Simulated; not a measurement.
# Cd2Hg2O4, r2SCAN: a self-consistent calculation at fixed positions

Program: an electronic-structure code (development build), plane waves with its own PAW datasets. The cell is a known structure type with other elements put in, at an estimated volume, with no exact symmetry. It was generated, and needn't be a real material.

## Input

Lengths are in Å, energies in eV and positions fractional. Keys for the starting density, mixing and convergence are left out.

```yaml
crystal:
  lattice:
    - [2.93253193, 5.12383753, 0.01657487]
    - [2.95760128, -1.7223083, 0.01160099]
    - [0.10311293, -0.00470088, -6.00756191]
  atoms:
    - { symbol: Cd, position: [0.026879, 0.01955, 0.977162] }
    - { symbol: Cd, position: [0.489731, 0.521938, 0.026229] }
    - { symbol: Hg, position: [0.216301, 0.780045, 0.493721] }
    - { symbol: Hg, position: [0.714447, 0.217766, 0.535154] }
    - { symbol: O, position: [0.203016, 0.412483, 0.2133] }
    - { symbol: O, position: [0.657196, 0.035875, 0.219558] }
    - { symbol: O, position: [0.39907, 0.036391, 0.831408] }
    - { symbol: O, position: [0.818272, 0.570724, 0.845399] }
kpoints:
  mp_grid: { grid: [3, 5, 3], shift: [0.0, 0.5, 0.0] }
magnetization:
  spin_polarized: false
scf:
  occupations: { method: fermi_dirac }
  lower_state_search: "off"
hamiltonian:
  pseudopotentials: { kind: paw }
  xc: r2scan
basis:
  ecutwfc: 500
```

## Result

- Free energy: -46460.5011 eV per cell, -5807.5626 eV per atom (its zero depends on the PAW datasets)
- Energy extrapolated to zero smearing: -46460.4830 eV per cell
- Valence electrons: 104
- k-points at the start of the run: 23
- Spin: not polarised

Electrons near each atom are the smooth valence density's integral over a sphere (radii in Å: Cd 1.40, Hg 1.40, O 0.95). The spheres may overlap, only waves up to 11 Å⁻¹ are summed, and the values aren't ionic charges.

| Atom | Electrons |
|---|---|
| Cd 1 | 18.68 |
| Cd 2 | 19.03 |
| Hg 3 | 18.45 |
| Hg 4 | 18.54 |
| O 5 | 5.63 |
| O 6 | 5.59 |
| O 7 | 5.58 |
| O 8 | 5.58 |

Long-wave Fourier components of the smooth valence density, as its integral over the cell times exp(-iG·r), in electrons:

| h k l | d, Å | Re | Im |
|---|---|---|---|
| 0 0 1 | 6.008 | 9.00 | 1.29 |
| 1 0 0 | 5.904 | -4.11 | -3.00 |
| 1 0 1 | 4.222 | -6.57 | 1.05 |
| 1 0 -1 | 4.200 | 4.33 | -5.88 |
| 0 1 0 | 3.422 | 6.25 | -2.35 |
| 0 0 2 | 3.004 | 37.1 | -0.58 |
| 0 1 1 | 2.989 | -5.28 | 4.20 |
| 1 -1 0 | 2.970 | -2.21 | -3.47 |
| 0 1 -1 | 2.959 | -4.56 | -4.68 |
| 2 0 0 | 2.952 | -3.55 | -11.9 |
| 1 1 0 | 2.951 | 37.1 | 3.00 |
| 1 0 2 | 2.683 | 6.34 | 4.25 |
| 1 0 -2 | 2.672 | -1.73 | -11.4 |
| 1 -1 -1 | 2.671 | 30.8 | 6.77 |

This state isn't known to be the ground state.
